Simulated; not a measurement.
# Br6B2, a composed functional: a self-consistent calculation at fixed positions

Program: an electronic-structure code (development build), plane waves with its own PAW datasets. The cell is a known structure type with other elements put in, at an estimated volume. It was generated, and needn't be a real material.

## Input

Lengths are in Å, energies in eV and positions fractional. Keys for the starting density, mixing and convergence are left out.

```yaml
crystal:
  lattice:
    - [3.245246, 5.620927, 0.0]
    - [-3.245246, 5.620927, 0.0]
    - [0.0, 0.0, 6.992225]
  atoms:
    - { symbol: Br, position: [0.0455, 0.3308, 0.25] }
    - { symbol: Br, position: [0.6692, 0.3763, 0.75] }
    - { symbol: Br, position: [0.6237, 0.0455, 0.25] }
    - { symbol: Br, position: [0.9545, 0.6692, 0.75] }
    - { symbol: Br, position: [0.3308, 0.6237, 0.25] }
    - { symbol: Br, position: [0.3763, 0.9545, 0.75] }
    - { symbol: B, position: [0.3333, 0.3334, 0.25] }
    - { symbol: B, position: [0.6666, 0.6667, 0.75] }
kpoints:
  mp_grid: { grid: [2, 2, 2], shift: [0, 0, 0] }
magnetization:
  spin_polarized: false
scf:
  occupations: { method: cold, width: 0.0144 }
hamiltonian:
  pseudopotentials: { kind: paw }
  xc:
    exchange: pbe
    correlation: pbe
    exx: { coeff: 0.46, omega: 0.108 }
basis:
  ecutwfc: 420
```

## Result

The hybrid ran on the mesh above. Its free energy and density were then corrected to a 3×3×3 mesh, by adding the change that a PBE run showed between the two meshes.

- Free energy: -17036.7230 eV per cell, -2129.5904 eV per atom (its zero depends on the PAW datasets)
- Valence electrons: 48
- k-points at the start of the run: 8
- Spin: not polarised

Electrons near each atom are the smooth valence density's integral over a sphere (radii in Å: Br 1.40, B 1.15). The spheres may overlap, only waves up to 11 Å⁻¹ are summed, and the values aren't ionic charges.

| Atom | Electrons |
|---|---|
| Br 1 | 6.25 |
| Br 2 | 6.25 |
| Br 3 | 6.25 |
| Br 4 | 6.25 |
| Br 5 | 6.25 |
| Br 6 | 6.25 |
| B 7 | 3.18 |
| B 8 | 3.18 |

Long-wave Fourier components of the smooth valence density, as its integral over the cell times exp(-iG·r), in electrons:

| h k l | d, Å | Re | Im |
|---|---|---|---|
| 0 1 0 | 5.621 | -4.81 | 0.00 |
| 1 0 0 | 5.621 | -4.80 | 0.00 |
| 1 1 0 | 5.621 | -4.80 | 0.00 |
| 0 1 1 | 4.381 | -7.47 | 0.00 |
| 0 1 -1 | 4.381 | 7.47 | 0.00 |
| 1 0 1 | 4.381 | -7.47 | 0.00 |
| 1 0 -1 | 4.381 | 7.47 | 0.00 |
| 1 1 1 | 4.381 | 7.46 | 0.00 |
| 1 1 -1 | 4.381 | -7.46 | 0.00 |
| 0 0 2 | 3.496 | -24.6 | 0.00 |
| 1 -1 0 | 3.245 | -6.24 | 0.00 |
| 1 2 0 | 3.245 | -6.24 | 0.00 |
| 2 1 0 | 3.245 | -6.24 | 0.00 |
| 0 1 2 | 2.969 | 2.64 | 0.00 |

This state isn't known to be the ground state.
